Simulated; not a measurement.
# Ni2Ti2O6, r2SCAN: a self-consistent calculation at fixed positions

Program: an electronic-structure code (development build), plane waves with its own PAW datasets. The cell is strained, with displaced atoms. It was generated, and needn't be a real material.

## Input

Lengths are in Å, energies in eV and positions fractional. Keys for the starting density, mixing and convergence are left out.

```yaml
crystal:
  lattice:
    - [2.353743, -1.644525, -4.249913]
    - [0.048927, 2.854568, -4.213945]
    - [3.084543, 1.674163, 4.206137]
  atoms:
    - { symbol: Ni, position: [0.352321, 0.359619, 0.029775] }
    - { symbol: Ni, position: [0.654256, 0.602846, 0.934079] }
    - { symbol: Ti, position: [0.089426, 0.217729, 0.443731] }
    - { symbol: Ti, position: [0.878933, 0.830746, 0.549428] }
    - { symbol: O, position: [0.591728, 0.947333, 0.765896] }
    - { symbol: O, position: [0.2617, 0.580307, 0.739728] }
    - { symbol: O, position: [0.975965, 0.172238, 0.668987] }
    - { symbol: O, position: [0.472478, 0.990431, 0.230355] }
    - { symbol: O, position: [0.720535, 0.4716, 0.221562] }
    - { symbol: O, position: [0.043222, 0.780655, 0.250108] }
kpoints:
  mp_grid: { grid: [4, 4, 4], shift: [0.0, 0.5, 0.0] }
magnetization:
  spin_polarized: false
scf:
  occupations: { method: gaussian, width: 0.0166 }
  lower_state_search: "off"
hamiltonian:
  pseudopotentials: { kind: paw }
  xc: r2scan
basis:
  ecutwfc: 500
```

## Result

- Free energy: -20113.1143 eV per cell, -2011.3114 eV per atom (its zero depends on the PAW datasets)
- Energy extrapolated to zero smearing: -20113.1138 eV per cell
- Valence electrons: 96
- k-points at the start of the run: 32
- Spin: not polarised

Electrons near each atom are the smooth valence density's integral over a sphere (radii in Å: Ni 1.38, Ti 1.40, O 0.95). The spheres may overlap, only waves up to 11 Å⁻¹ are summed, and the values aren't ionic charges.

| Atom | Electrons |
|---|---|
| Ni 1 | 17.62 |
| Ni 2 | 18.22 |
| Ti 3 | 11.98 |
| Ti 4 | 12.26 |
| O 5 | 5.64 |
| O 6 | 5.84 |
| O 7 | 5.89 |
| O 8 | 5.64 |
| O 9 | 5.85 |
| O 10 | 5.67 |

Long-wave Fourier components of the smooth valence density, as the integral over the cell of the density times exp(-iG·r), in electrons:

| h k l | d, Å | Re | Im |
|---|---|---|---|
| 0 0 1 | 4.618 | 11.4 | 2.35 |
| 1 1 -1 | 4.224 | -1.81 | -1.04 |
| 0 1 0 | 4.194 | -11.7 | 0.69 |
| 1 0 0 | 4.184 | -4.63 | 2.96 |
| 1 0 -1 | 3.745 | -26.1 | 0.78 |
| 1 1 0 | 3.744 | -9.15 | 0.01 |
| 0 1 -1 | 3.670 | -19.3 | 0.69 |
| 0 1 1 | 2.740 | -27.9 | -1.40 |
| 1 1 -2 | 2.727 | -22.9 | 4.22 |
| 1 0 1 | 2.704 | -32.1 | -1.91 |
| 2 1 -1 | 2.564 | 22.0 | 2.53 |
| 1 2 -1 | 2.545 | 24.6 | 1.99 |
| 1 -1 0 | 2.527 | 27.2 | 1.39 |
| 1 0 -2 | 2.362 | 3.67 | 2.44 |

This state isn't known to be the ground state. Spin polarisation was switched off, and a magnetic state may lie much lower.
